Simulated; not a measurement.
# ErPt2, PBE: a self-consistent calculation at fixed positions

Program: an electronic-structure code (development build), plane waves with its own PAW datasets. The cell is a known structure type with other elements put in, then strained and with its atoms displaced. It was generated, and needn't be a real material.

## Input

Lengths are in Å, energies in eV and positions fractional. Keys for the starting density, mixing and convergence are left out.

```yaml
crystal:
  lattice:
    - [0.005742, 3.519494, -0.055821]
    - [3.538322, 0.005742, -0.012902]
    - [1.78814, 1.83231, -4.471739]
  atoms:
    - { symbol: Er, position: [0.006665, 0.988625, 0.007908] }
    - { symbol: Pt, position: [0.318236, 0.349253, 0.326786] }
    - { symbol: Pt, position: [0.703323, 0.681249, 0.664609] }
kpoints:
  mp_grid: { grid: [6, 6, 4], shift: [0.0, 0.0, 0.0] }
magnetization:
  spin_polarized: false
scf:
  occupations: { method: fermi_dirac }
  lower_state_search: "off"
hamiltonian:
  pseudopotentials: { kind: paw }
  xc: pbe
basis:
  ecutwfc: 420
```

## Result

- Free energy: -37133.9287 eV per cell, -12377.9762 eV per atom (its zero depends on the PAW datasets)
- Energy extrapolated to zero smearing: -37133.6236 eV per cell
- Valence electrons: 58
- k-points at the start of the run: 76
- Spin: not polarised

Electrons near each atom are the smooth valence density's integral over a sphere (radii in Å: Er 1.40, Pt 1.40). The spheres may overlap, only waves up to 11 Å⁻¹ are summed, and the values aren't ionic charges.

| Atom | Electrons |
|---|---|
| Er 1 | 20.21 |
| Pt 2 | 17.00 |
| Pt 3 | 16.98 |

Long-wave Fourier components of the smooth valence density, as its integral over the cell times exp(-iG·r), in electrons:

| h k l | d, Å | Re | Im |
|---|---|---|---|
| 0 0 1 | 4.436 | 3.93 | -1.26 |
| 1 0 1 | 3.306 | 0.10 | -0.80 |
| 0 1 1 | 3.295 | 3.40 | 1.16 |
| 0 1 0 | 3.278 | 3.50 | 2.24 |
| 1 0 0 | 3.236 | 7.01 | -0.08 |
| 1 1 1 | 2.499 | 30.0 | -2.64 |
| 1 -1 0 | 2.491 | 30.0 | -0.94 |
| 1 0 2 | 2.300 | 27.2 | -1.86 |
| 0 1 2 | 2.277 | 27.4 | -0.98 |
| 0 1 -1 | 2.261 | 26.9 | -0.52 |
| 1 0 -1 | 2.229 | 26.5 | -1.35 |
| 0 0 2 | 2.218 | 3.31 | -1.57 |
| 1 1 2 | 2.203 | 6.44 | -0.26 |
| 1 -1 1 | 2.188 | 6.18 | -2.10 |

This state isn't known to be the ground state.
